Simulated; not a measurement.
# SrFe2As2, PBE: a self-consistent calculation at fixed positions

Program: an electronic-structure code (development build), plane waves with its own PAW datasets. The cell is strained, with displaced atoms. It was generated, and needn't be a real material.

## Input

Lengths are in Å, energies in eV and positions fractional. Keys for the starting density, mixing and convergence are left out.

```yaml
crystal:
  lattice:
    - [-2.880503, 2.770369, -0.029522]
    - [0.084961, 2.790472, 6.157611]
    - [2.952208, 2.842864, 0.015034]
  atoms:
    - { symbol: Sr, position: [0.994073, 0.001755, 0.991401] }
    - { symbol: Fe, position: [0.744728, 0.506983, 0.236529] }
    - { symbol: Fe, position: [0.229939, 0.489872, 0.725211] }
    - { symbol: As, position: [0.656578, 0.705133, 0.688305] }
    - { symbol: As, position: [0.383468, 0.267253, 0.378668] }
kpoints:
  mp_grid: { grid: [5, 3, 5], shift: [0.5, 0.5, 0.5] }
magnetization:
  spin_polarized: false
scf:
  occupations: { method: methfessel_paxton, width: 0.0405 }
  lower_state_search: "off"
hamiltonian:
  pseudopotentials: { kind: paw }
  xc: pbe
basis:
  ecutwfc: 420
```

## Result

- Free energy: -22219.2525 eV per cell, -4443.8505 eV per atom (its zero depends on the PAW datasets)
- Energy extrapolated to zero smearing: -22219.2525 eV per cell
- Valence electrons: 72
- k-points at the start of the run: 38
- Spin: not polarised

Electrons near each atom are the smooth valence density's integral over a sphere (radii in Å: Sr 1.40, Fe 1.40, As 1.40). The spheres may overlap, only waves up to 11 Å⁻¹ are summed, and the values aren't ionic charges.

| Atom | Electrons |
|---|---|
| Sr 1 | 8.03 |
| Fe 2 | 15.81 |
| Fe 3 | 15.75 |
| As 4 | 14.37 |
| As 5 | 14.23 |

Long-wave Fourier components of the smooth valence density, as its integral over the cell times exp(-iG·r), in electrons:

| h k l | d, Å | Re | Im |
|---|---|---|---|
| 0 1 0 | 6.164 | -26.6 | -0.84 |
| 0 1 1 | 3.895 | -7.94 | 2.58 |
| 0 0 1 | 3.878 | -7.76 | 2.95 |
| 1 0 0 | 3.815 | -7.90 | 2.21 |
| 1 1 0 | 3.783 | -10.9 | 0.48 |
| 0 2 0 | 3.082 | 9.06 | -2.95 |
| 1 0 -1 | 2.915 | 1.53 | 2.52 |
| 0 2 1 | 2.911 | 17.6 | -0.92 |
| 0 1 -1 | 2.891 | 21.2 | 5.04 |
| 1 -1 0 | 2.885 | 21.1 | -3.38 |
| 1 2 0 | 2.843 | 24.9 | 1.23 |
| 1 1 1 | 2.806 | 1.55 | -9.01 |
| 1 -1 -1 | 2.652 | 23.7 | -1.11 |
| 1 1 -1 | 2.620 | 19.4 | -1.71 |

This state isn't known to be the ground state.
